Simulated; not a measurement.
# In2Te4S8Cl2, PBE: a self-consistent calculation at fixed positions

Program: an electronic-structure code (development build), plane waves with its own PAW datasets. The cell is a known structure type with other elements put in, then strained and with its atoms displaced. It was generated, and needn't be a real material.

## Input

Lengths are in Å, energies in eV and positions fractional. Keys for the starting density, mixing and convergence are left out.

```yaml
crystal:
  lattice:
    - [-0.009442, 3.852245, -0.000192]
    - [10.024246, -1.950485, 0.014434]
    - [-4.648195, 1.937885, -10.215789]
  atoms:
    - { symbol: In, position: [0.221368, 0.888587, 0.567349] }
    - { symbol: In, position: [0.837921, 0.100226, 0.427918] }
    - { symbol: Te, position: [0.470167, 0.690573, 0.78366] }
    - { symbol: Te, position: [0.588286, 0.320223, 0.210966] }
    - { symbol: Te, position: [0.799213, 0.702705, 0.093664] }
    - { symbol: Te, position: [0.161777, 0.290174, 0.909378] }
    - { symbol: S, position: [0.13985, 0.487438, 0.1436] }
    - { symbol: S, position: [0.834303, 0.505501, 0.860081] }
    - { symbol: S, position: [0.408494, 0.839328, 0.031088] }
    - { symbol: S, position: [0.630294, 0.184081, 0.97145] }
    - { symbol: S, position: [0.079309, 0.853609, 0.767073] }
    - { symbol: S, position: [0.926002, 0.163832, 0.215475] }
    - { symbol: Cl, position: [0.618603, 0.68661, 0.46167] }
    - { symbol: Cl, position: [0.43381, 0.327581, 0.535754] }
    - { symbol: S, position: [0.273351, 0.916019, 0.349844] }
    - { symbol: S, position: [0.762897, 0.082799, 0.665922] }
kpoints:
  mp_grid: { grid: [5, 2, 2], shift: [0.0, 0.0, 0.5] }
magnetization:
  spin_polarized: false
scf:
  occupations: { method: fermi_dirac }
  lower_state_search: "off"
hamiltonian:
  pseudopotentials: { kind: paw }
  xc: pbe
basis:
  ecutwfc: 420
```

## Result

- Free energy: -48491.5291 eV per cell, -3030.7206 eV per atom (its zero depends on the PAW datasets)
- Energy extrapolated to zero smearing: -48491.3877 eV per cell
- Valence electrons: 152
- k-points at the start of the run: 10
- Spin: not polarised

Electrons near each atom are the smooth valence density's integral over a sphere (radii in Å: In 1.40, Te 1.40, S 1.32, Cl 1.28). The spheres may overlap, only waves up to 11 Å⁻¹ are summed, and the values aren't ionic charges.

| Atom | Electrons |
|---|---|
| In 1 | 11.47 |
| In 2 | 11.32 |
| Te 3 | 13.91 |
| Te 4 | 14.13 |
| Te 5 | 13.90 |
| Te 6 | 14.10 |
| S 7 | 5.21 |
| S 8 | 5.14 |
| S 9 | 5.21 |
| S 10 | 5.48 |
| S 11 | 5.33 |
| S 12 | 5.41 |
| Cl 13 | 6.20 |
| Cl 14 | 6.14 |
| S 15 | 5.30 |
| S 16 | 5.24 |

Long-wave Fourier components of the smooth valence density, as its integral over the cell times exp(-iG·r), in electrons:

| h k l | d, Å | Re | Im |
|---|---|---|---|
| 0 0 1 | 10.209 | 10.6 | -0.30 |
| 0 1 0 | 9.115 | 3.34 | 0.18 |
| 0 1 -1 | 8.871 | -9.70 | -4.28 |
| 0 1 1 | 5.721 | -39.8 | -1.21 |
| 0 1 -2 | 5.541 | -3.09 | -1.85 |
| 0 0 2 | 5.104 | 4.87 | -1.13 |
| 0 2 -1 | 5.007 | -22.7 | -0.07 |
| 0 2 0 | 4.558 | -34.3 | 2.55 |
| 0 2 -2 | 4.435 | -9.67 | 0.09 |
| 0 1 2 | 3.828 | 21.1 | 1.12 |
| 1 -1 1 | 3.768 | -9.07 | 3.34 |
| 1 0 0 | 3.761 | -7.52 | 5.81 |
| 0 1 -3 | 3.737 | -20.4 | 2.68 |
| 1 -1 0 | 3.654 | 6.92 | 2.37 |

This state isn't known to be the ground state.
